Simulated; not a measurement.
# Fe2B2O6, PBE +U: a self-consistent calculation at fixed positions

Program: an electronic-structure code (development build), plane waves with its own PAW datasets. The cell is strained, with displaced atoms. It was generated, and needn't be a real material.

## Input

Lengths are in Å, energies in eV and positions fractional. Keys for the starting density, mixing and convergence are left out.

```yaml
crystal:
  lattice:
    - [4.685336, -0.024998, -0.015633]
    - [-2.364316, 3.989947, 0.073188]
    - [-0.001888, -2.572826, 4.734674]
  symmetry: { detect: false, time_reversal: true }
  atoms:
    - { symbol: Fe, position: [0.932287, 0.984806, 0.982816], spin: 4.0 }
    - { symbol: Fe, position: [0.526232, 0.013081, 0.511677], spin: 4.0 }
    - { symbol: B, position: [0.246606, 0.470107, 0.7398] }
    - { symbol: B, position: [0.756407, 0.478476, 0.241443] }
    - { symbol: O, position: [0.593473, 0.50285, 0.711584] }
    - { symbol: O, position: [0.22093, 0.746902, 0.711415] }
    - { symbol: O, position: [0.907931, 0.189202, 0.740576] }
    - { symbol: O, position: [0.401989, 0.473199, 0.226259] }
    - { symbol: O, position: [0.748462, 0.190307, 0.266039] }
    - { symbol: O, position: [0.06707, 0.851261, 0.289097] }
kpoints:
  mp_grid: { grid: [5, 5, 4], shift: [0.0, 0.5, 0.0] }
magnetization:
  spin_polarized: true
scf:
  occupations: { method: methfessel_paxton, width: 0.0123 }
  lower_state_search: standard
hamiltonian:
  pseudopotentials: { kind: paw }
  xc: pbe
  hubbard:
    projectors: all-electron-ortho-atomic
    sites:
      - { species: Fe, l: d, u_eff: 6.33 }
      - { species: O, l: p, u_eff: 5.62 }
    v: [{ species: [Fe, O], l: [d, p], v: 0.89, r_cut: 2.107 }]
basis:
  ecutwfc: 420
```

## Result

- Free energy: -12659.8639 eV per cell, -1265.9864 eV per atom (its zero depends on the PAW datasets)
- Energy extrapolated to zero smearing: -12659.8639 eV per cell
- Valence electrons: 74
- k-points at the start of the run: 51
- Spin: collinear
- Total spin moment of the cell: about 0.0 μB

Electrons near each atom are the smooth valence density's integral over a sphere (radii in Å: Fe 1.40, B 1.15, O 0.95). The spheres may overlap, only waves up to 11 Å⁻¹ are summed, and the values aren't ionic charges. The spin moments are the program's own, from other spheres that don't overlap.

| Atom | Electrons | Spin moment, μB |
|---|---|---|
| Fe 1 | 15.81 | 3.94 |
| Fe 2 | 16.36 | -3.85 |
| B 3 | 4.17 | 0.00 |
| B 4 | 4.02 | 0.00 |
| O 5 | 5.91 | 0.02 |
| O 6 | 5.92 | -0.03 |
| O 7 | 6.05 | 0.00 |
| O 8 | 5.78 | 0.01 |
| O 9 | 6.05 | 0.02 |
| O 10 | 5.85 | 0.00 |

Long-wave Fourier components of the smooth valence density, as its integral over the cell times exp(-iG·r), in electrons:

| h k l | d, Å | Re | Im |
|---|---|---|---|
| 0 0 1 | 4.776 | -4.12 | 2.26 |
| 1 -1 0 | 3.925 | -1.50 | 5.53 |
| 1 0 0 | 3.880 | 0.56 | 7.75 |
| 0 1 -1 | 3.799 | 1.33 | 1.29 |
| 0 1 0 | 3.526 | 17.8 | -1.19 |
| 1 -1 1 | 3.496 | 18.7 | 2.77 |
| 1 0 -1 | 3.488 | 19.8 | 2.06 |
| 1 -1 -1 | 2.715 | 25.3 | 5.54 |
| 1 0 1 | 2.689 | 19.3 | 3.40 |
| 0 1 -2 | 2.619 | 23.9 | -3.32 |
| 0 0 2 | 2.388 | -3.91 | -2.09 |
| 0 1 1 | 2.362 | -1.88 | -0.01 |
| 2 -1 0 | 2.342 | 8.00 | 3.24 |
| 1 0 -2 | 2.321 | -0.07 | -2.04 |

This state isn't known to be the ground state.
